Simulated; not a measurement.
# YO6Ba2Nb, r2SCAN: a self-consistent calculation at fixed positions

Program: an electronic-structure code (development build), plane waves with its own PAW datasets. The cell is a slab in vacuum. It was generated, and needn't be a real material.

## Input

Lengths are in Å, energies in eV and positions fractional. Keys for the starting density, mixing and convergence are left out.

```yaml
crystal:
  lattice:
    - [8.466926, 0.0, 0.0]
    - [-0.003332, -5.975862, 0.0]
    - [0.0, 0.0, 15.705754]
  atoms:
    - { symbol: "Y", position: [0.126142, 0.155415, 0.045174] }
    - { symbol: O, position: [0.618702, 0.883002, 0.134002] }
    - { symbol: O, position: [0.396353, 0.092637, 0.049036] }
    - { symbol: O, position: [0.141091, 0.863522, 0.139442] }
    - { symbol: O, position: [0.852071, 0.123709, 0.053023] }
    - { symbol: O, position: [0.113215, 0.38313, 0.151955] }
    - { symbol: O, position: [0.622339, 0.337182, 0.140895] }
    - { symbol: Ba, position: [0.349898, 0.662473, 0.042318] }
    - { symbol: Ba, position: [0.879318, 0.638324, 0.04256] }
    - { symbol: Nb, position: [0.61938, 0.132203, 0.04118], spin: 3.0 }
kpoints:
  mp_grid: { grid: [2, 3, 1], shift: [0.5, 0.0, 0.0] }
magnetization:
  spin_polarized: true
scf:
  occupations: { method: fermi_dirac }
  lower_state_search: "off"
hamiltonian:
  pseudopotentials: { kind: paw }
  xc: r2scan
basis:
  ecutwfc: 500
```

## Result

- Free energy: -23764.1695 eV per cell, -2376.4169 eV per atom (its zero depends on the PAW datasets)
- Valence electrons: 80
- Spin: collinear
- Total spin moment of the cell: about 0.0 μB

Electrons near each atom are the smooth valence density's integral over a sphere (radii in Å: Y 1.40, O 0.95, Ba 1.40, Nb 1.40). The spheres may overlap, only waves up to 11 Å⁻¹ are summed, and the values aren't ionic charges. The spin moments are the program's own, from other spheres that don't overlap.

| Atom | Electrons | Spin moment, μB |
|---|---|---|
| Y 1 | 9.01 | 0.03 |
| O 2 | 5.45 | 0.00 |
| O 3 | 5.72 | 0.00 |
| O 4 | 5.44 | -0.35 |
| O 5 | 5.66 | 0.01 |
| O 6 | 5.43 | -0.37 |
| O 7 | 5.46 | -0.01 |
| Ba 8 | 7.35 | 0.02 |
| Ba 9 | 7.29 | 0.02 |
| Nb 10 | 11.70 | 0.01 |

Long-wave Fourier components of the smooth valence density, as the integral over the cell of the density times exp(-iG·r), in electrons:

| h k l | d, Å | Re | Im |
|---|---|---|---|
| 0 0 1 | 15.706 | 66.6 | -34.1 |
| 1 0 0 | 8.467 | -1.99 | 0.73 |
| 0 0 2 | 7.853 | 36.0 | -49.3 |
| 1 0 1 | 7.453 | -2.51 | 1.40 |
| 1 0 -1 | 7.453 | -2.06 | 1.00 |
| 0 1 0 | 5.976 | 13.3 | -11.2 |
| 1 0 2 | 5.758 | -2.09 | 2.97 |
| 1 0 -2 | 5.758 | -3.06 | 0.83 |
| 0 1 1 | 5.585 | 8.84 | -14.1 |
| 0 1 -1 | 5.585 | 16.6 | -6.01 |
| 0 0 3 | 5.235 | 8.24 | -42.0 |
| 1 -1 0 | 4.884 | -9.90 | 0.72 |
| 1 1 0 | 4.881 | -1.62 | 3.76 |
| 0 1 2 | 4.755 | 4.46 | -15.3 |

This state isn't known to be the ground state.
